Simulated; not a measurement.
# TlSc3Si, a composed functional: a self-consistent calculation at fixed positions

Program: an electronic-structure code (development build), plane waves with its own PAW datasets. The cell is a known structure type with other elements put in, at an estimated volume. It was generated, and needn't be a real material.

## Input

Lengths are in Å, energies in eV and positions fractional. Keys for the starting density, mixing and convergence are left out.

```yaml
crystal:
  lattice:
    - [4.607698, 0.0, 0.0]
    - [0.0, 4.607698, 0.0]
    - [0.0, 0.0, 4.607698]
  atoms:
    - { symbol: Tl, position: [0.0, 0.0, 0.0] }
    - { symbol: Sc, position: [0.0, 0.5, 0.5] }
    - { symbol: Sc, position: [0.5, 0.0, 0.5] }
    - { symbol: Sc, position: [0.5, 0.5, 0.0] }
    - { symbol: Si, position: [0.5, 0.5, 0.5] }
kpoints:
  mp_grid: { grid: [2, 2, 2], shift: [0, 0, 0] }
magnetization:
  spin_polarized: false
scf:
  occupations: { method: fermi_dirac }
hamiltonian:
  pseudopotentials: { kind: paw }
  xc: { preset: r2scan0, exx: 0.238 }
basis:
  ecutwfc: 500
```

## Result

The hybrid ran on the mesh above. Its free energy and density were then corrected to a 4×4×4 mesh, by adding the change that an r2SCAN run showed between the two meshes.

- Free energy: -18514.7671 eV per cell, -3702.9534 eV per atom (its zero depends on the PAW datasets)
- Valence electrons: 50
- k-points at the start of the run: 4
- Spin: not polarised

Electrons near each atom are the smooth valence density's integral over a sphere (radii in Å: Tl 1.40, Sc 1.40, Si 1.40). The spheres may overlap, only waves up to 11 Å⁻¹ are summed, and the values aren't ionic charges.

| Atom | Electrons |
|---|---|
| Tl 1 | 11.45 |
| Sc 2 | 9.81 |
| Sc 3 | 9.81 |
| Sc 4 | 9.81 |
| Si 5 | 4.56 |

Long-wave Fourier components of the smooth valence density, as its integral over the cell times exp(-iG·r), in electrons:

| h k l | d, Å | Re | Im |
|---|---|---|---|
| 0 0 1 | 4.608 | -1.11 | 0.00 |
| 0 1 0 | 4.608 | -1.11 | 0.00 |
| 1 0 0 | 4.608 | -1.11 | 0.00 |
| 0 1 1 | 3.258 | 2.46 | 0.00 |
| 0 1 -1 | 3.258 | 2.46 | 0.00 |
| 1 0 1 | 3.258 | 2.46 | 0.00 |
| 1 0 -1 | 3.258 | 2.46 | 0.00 |
| 1 1 0 | 3.258 | 2.46 | 0.00 |
| 1 -1 0 | 3.258 | 2.46 | 0.00 |
| 1 1 1 | 2.660 | 22.0 | 0.00 |
| 1 1 -1 | 2.660 | 22.0 | 0.00 |
| 1 -1 1 | 2.660 | 22.0 | 0.00 |
| 1 -1 -1 | 2.660 | 22.0 | 0.00 |
| 0 0 2 | 2.304 | 19.5 | 0.00 |

This state isn't known to be the ground state.
